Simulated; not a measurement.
# Cu4S8Nd4, a composed functional +U: a self-consistent calculation at fixed positions

Program: an electronic-structure code (development build), plane waves with its own PAW datasets. The cell is a known structure type with other elements put in, then strained and with its atoms displaced. It was generated, and needn't be a real material.

## Input

Lengths are in Å, energies in eV and positions fractional. Keys for the starting density, mixing and convergence are left out.

```yaml
crystal:
  lattice:
    - [13.47539, -0.185132, 0.192355]
    - [-0.054991, 3.814026, -0.035542]
    - [0.09073, -0.056439, 6.187492]
  atoms:
    - { symbol: Cu, position: [0.442492, 0.261198, 0.392078] }
    - { symbol: Cu, position: [0.059948, 0.761406, 0.877711] }
    - { symbol: Cu, position: [0.952598, 0.259922, 0.112106] }
    - { symbol: Cu, position: [0.55434, 0.746839, 0.61651] }
    - { symbol: S, position: [0.462726, 0.235912, 0.753572] }
    - { symbol: S, position: [0.041113, 0.779211, 0.269561] }
    - { symbol: S, position: [0.962838, 0.259894, 0.74755] }
    - { symbol: S, position: [0.533841, 0.752535, 0.228089] }
    - { symbol: S, position: [0.291933, 0.23406, 0.235636] }
    - { symbol: S, position: [0.207611, 0.767595, 0.726103] }
    - { symbol: S, position: [0.791556, 0.251952, 0.264105] }
    - { symbol: S, position: [0.708288, 0.751775, 0.781627] }
    - { symbol: Nd, position: [0.139345, 0.244132, 0.491723] }
    - { symbol: Nd, position: [0.370703, 0.749797, 0.989296] }
    - { symbol: Nd, position: [0.633636, 0.228006, 0.998255] }
    - { symbol: Nd, position: [0.864626, 0.738405, 0.508084] }
kpoints:
  mp_grid: { grid: [2, 5, 3], shift: [0.5, 0.5, 0.5] }
magnetization:
  spin_polarized: false
scf:
  occupations: { method: fermi_dirac }
hamiltonian:
  pseudopotentials: { kind: paw }
  xc: { exchange: r2scan, correlation: pbe }
  hubbard:
    projectors: all-electron-ortho-atomic
    sites:
      - { species: Cu, l: d, u_eff: 5.69 }
      - { species: Nd, l: f, u_eff: 2.79 }
basis:
  ecutwfc: 500
```

## Result

- Free energy: -63152.2149 eV per cell, -3947.0134 eV per atom (its zero depends on the PAW datasets)
- Energy extrapolated to zero smearing: -63152.0016 eV per cell
- Valence electrons: 180
- k-points at the start of the run: 15
- Spin: not polarised

Electrons near each atom are the smooth valence density's integral over a sphere (radii in Å: Cu 1.40, S 1.32, Nd 1.40). The spheres may overlap, only waves up to 11 Å⁻¹ are summed, and the values aren't ionic charges.

| Atom | Electrons |
|---|---|
| Cu 1 | 18.72 |
| Cu 2 | 18.73 |
| Cu 3 | 18.69 |
| Cu 4 | 18.63 |
| S 5 | 5.65 |
| S 6 | 5.59 |
| S 7 | 5.59 |
| S 8 | 5.61 |
| S 9 | 5.63 |
| S 10 | 5.65 |
| S 11 | 5.56 |
| S 12 | 5.66 |
| Nd 13 | 11.69 |
| Nd 14 | 11.64 |
| Nd 15 | 11.70 |
| Nd 16 | 11.60 |

Eigenvalues of the Hubbard occupation matrices (for one spin):

- Cu 1 3d: 0.98 0.98 0.99 0.99 0.99
- Cu 2 3d: 0.98 0.98 0.99 0.99 0.99
- Cu 3 3d: 0.98 0.99 0.99 0.99 0.99
- Cu 4 3d: 0.98 0.98 0.99 0.99 0.99
- Nd 13 4f: 0.01 0.01 0.01 0.04 0.06 0.52 0.99
- Nd 14 4f: 0.01 0.01 0.01 0.04 0.04 0.58 0.99
- Nd 15 4f: 0.01 0.01 0.01 0.04 0.05 0.55 0.99
- Nd 16 4f: 0.01 0.01 0.01 0.04 0.04 0.56 0.99

Long-wave Fourier components of the smooth valence density, as its integral over the cell times exp(-iG·r), in electrons:

| h k l | d, Å | Re | Im |
|---|---|---|---|
| 1 0 0 | 13.467 | -0.61 | -1.96 |
| 2 0 0 | 6.734 | 50.0 | -1.59 |
| 0 0 1 | 6.185 | -0.35 | 2.37 |
| 1 0 1 | 5.682 | 17.9 | 0.45 |
| 1 0 -1 | 5.561 | 19.1 | 1.94 |
| 2 0 1 | 4.621 | 28.9 | -1.45 |
| 2 0 -1 | 4.492 | -26.2 | -2.46 |
| 3 0 0 | 4.489 | -0.50 | -3.09 |
| 0 1 0 | 3.812 | 1.22 | 0.06 |
| 1 -1 0 | 3.695 | 1.27 | -0.54 |
| 3 0 1 | 3.683 | 50.8 | -2.80 |
| 1 1 0 | 3.642 | -0.19 | -2.01 |
| 3 0 -1 | 3.585 | 50.7 | 0.86 |
| 4 0 0 | 3.367 | -3.37 | 0.70 |

This state isn't known to be the ground state.
